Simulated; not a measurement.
# Na3F3O3Mo, PBE: a self-consistent calculation at fixed positions

Program: an electronic-structure code (development build), plane waves with its own PAW datasets. The cell is strained, with displaced atoms. It was generated, and needn't be a real material.

## Input

Lengths are in Å, energies in eV and positions fractional. Keys for the starting density, mixing and convergence are left out.

```yaml
crystal:
  lattice:
    - [-0.030573, -3.212975, 4.457463]
    - [2.854407, -1.703027, -4.464746]
    - [5.900305, -0.093682, -0.103721]
  atoms:
    - { symbol: Na, position: [0.224026, 0.453477, 0.331334] }
    - { symbol: F, position: [0.819026, 0.96215, 0.690461] }
    - { symbol: F, position: [0.326093, 0.11686, 0.732693] }
    - { symbol: F, position: [0.108437, 0.437739, 0.725179] }
    - { symbol: O, position: [0.294945, 0.201937, 0.089364] }
    - { symbol: O, position: [0.705462, 0.96346, 0.151012] }
    - { symbol: O, position: [0.885645, 0.545019, 0.208955] }
    - { symbol: Mo, position: [0.058577, 0.058044, 0.915763] }
    - { symbol: Na, position: [0.722274, 0.480318, 0.816368] }
    - { symbol: Na, position: [0.505601, 0.981986, 0.462401] }
kpoints:
  mp_grid: { grid: [4, 5, 4], shift: [0.5, 0.0, 0.0] }
magnetization:
  spin_polarized: false
scf:
  occupations: { method: fermi_dirac }
  lower_state_search: "off"
hamiltonian:
  pseudopotentials: { kind: paw }
  xc: pbe
basis:
  ecutwfc: 420
```

## Result

- Free energy: -13543.4661 eV per cell, -1354.3466 eV per atom (its zero depends on the PAW datasets)
- Energy extrapolated to zero smearing: -13543.4653 eV per cell
- Valence electrons: 80
- k-points at the start of the run: 40
- Spin: not polarised

Electrons near each atom are the smooth valence density's integral over a sphere (radii in Å: Na 1.40, F 0.96, O 0.95, Mo 1.40). The spheres may overlap, only waves up to 11 Å⁻¹ are summed, and the values aren't ionic charges.

| Atom | Electrons |
|---|---|
| Na 1 | 8.49 |
| F 2 | 6.79 |
| F 3 | 7.00 |
| F 4 | 6.98 |
| O 5 | 5.73 |
| O 6 | 5.60 |
| O 7 | 5.58 |
| Mo 8 | 15.26 |
| Na 9 | 8.53 |
| Na 10 | 8.50 |

Long-wave Fourier components of the smooth valence density, as its integral over the cell times exp(-iG·r), in electrons:

| h k l | d, Å | Re | Im |
|---|---|---|---|
| 0 0 1 | 4.729 | 6.24 | 9.25 |
| 0 1 1 | 4.706 | 8.68 | 0.74 |
| 1 0 0 | 4.575 | 7.55 | -3.32 |
| 1 -1 0 | 4.428 | 7.67 | 3.37 |
| 1 -1 -1 | 4.041 | 8.78 | -19.0 |
| 1 0 1 | 3.999 | 8.75 | 8.39 |
| 0 1 0 | 3.925 | 8.17 | -12.7 |
| 0 1 2 | 2.951 | 18.2 | -5.35 |
| 1 0 -1 | 2.857 | 11.7 | -2.95 |
| 1 1 1 | 2.833 | 17.8 | -1.93 |
| 1 -2 -1 | 2.776 | 12.7 | -0.94 |
| 1 -1 1 | 2.771 | 20.3 | -1.84 |
| 2 -1 0 | 2.746 | 12.3 | 0.55 |
| 1 -1 -2 | 2.493 | -3.03 | -0.08 |

This state isn't known to be the ground state.
